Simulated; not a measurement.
# Hf2Ge4, PBE: a self-consistent calculation at fixed positions

Program: an electronic-structure code (development build), plane waves with its own PAW datasets. The cell is strained, with displaced atoms. It was generated, and needn't be a real material.

## Input

Lengths are in Å, energies in eV and positions fractional. Keys for the starting density, mixing and convergence are left out.

```yaml
crystal:
  lattice:
    - [3.778947, -0.039544, -0.052317]
    - [1.967228, -7.558889, -0.081848]
    - [0.051829, -0.028059, -3.78825]
  atoms:
    - { symbol: Hf, position: [0.124916, 0.781315, 0.745986] }
    - { symbol: Hf, position: [0.899578, 0.204934, 0.217945] }
    - { symbol: Ge, position: [0.750229, 0.513476, 0.738458] }
    - { symbol: Ge, position: [0.21273, 0.506697, 0.248464] }
    - { symbol: Ge, position: [0.433101, 0.118319, 0.783418] }
    - { symbol: Ge, position: [0.582741, 0.874385, 0.246954] }
kpoints:
  mp_grid: { grid: [5, 3, 5], shift: [0.5, 0.0, 0.5] }
magnetization:
  spin_polarized: false
scf:
  occupations: { method: fermi_dirac }
  lower_state_search: "off"
hamiltonian:
  pseudopotentials: { kind: paw }
  xc: pbe
basis:
  ecutwfc: 420
```

## Result

- Free energy: -48624.9527 eV per cell, -8104.1588 eV per atom (its zero depends on the PAW datasets)
- Energy extrapolated to zero smearing: -48624.9245 eV per cell
- Valence electrons: 108
- k-points at the start of the run: 38
- Spin: not polarised

Electrons near each atom are the smooth valence density's integral over a sphere (radii in Å: Hf 1.40, Ge 1.40). The spheres may overlap, only waves up to 11 Å⁻¹ are summed, and the values aren't ionic charges.

| Atom | Electrons |
|---|---|
| Hf 1 | 24.10 |
| Hf 2 | 24.04 |
| Ge 3 | 13.16 |
| Ge 4 | 13.13 |
| Ge 5 | 13.22 |
| Ge 6 | 13.22 |

Long-wave Fourier components of the smooth valence density, as its integral over the cell times exp(-iG·r), in electrons:

| h k l | d, Å | Re | Im |
|---|---|---|---|
| 0 1 0 | 7.537 | 4.18 | 2.58 |
| 0 0 1 | 3.787 | 5.31 | 0.17 |
| 0 2 0 | 3.769 | -12.7 | -5.74 |
| 1 1 0 | 3.682 | 8.24 | -0.66 |
| 1 0 0 | 3.647 | 12.9 | -1.07 |
| 0 1 1 | 3.404 | -18.9 | -6.75 |
| 0 1 -1 | 3.365 | 25.4 | -4.18 |
| 1 2 0 | 3.050 | -19.5 | -0.09 |
| 1 -1 0 | 2.990 | -23.7 | 2.02 |
| 0 2 1 | 2.691 | 1.40 | -4.40 |
| 1 1 1 | 2.680 | -5.53 | 1.30 |
| 1 0 1 | 2.657 | 11.2 | -2.87 |
| 0 2 -1 | 2.652 | -6.87 | -2.63 |
| 1 1 -1 | 2.601 | 5.87 | -3.01 |

This state isn't known to be the ground state.
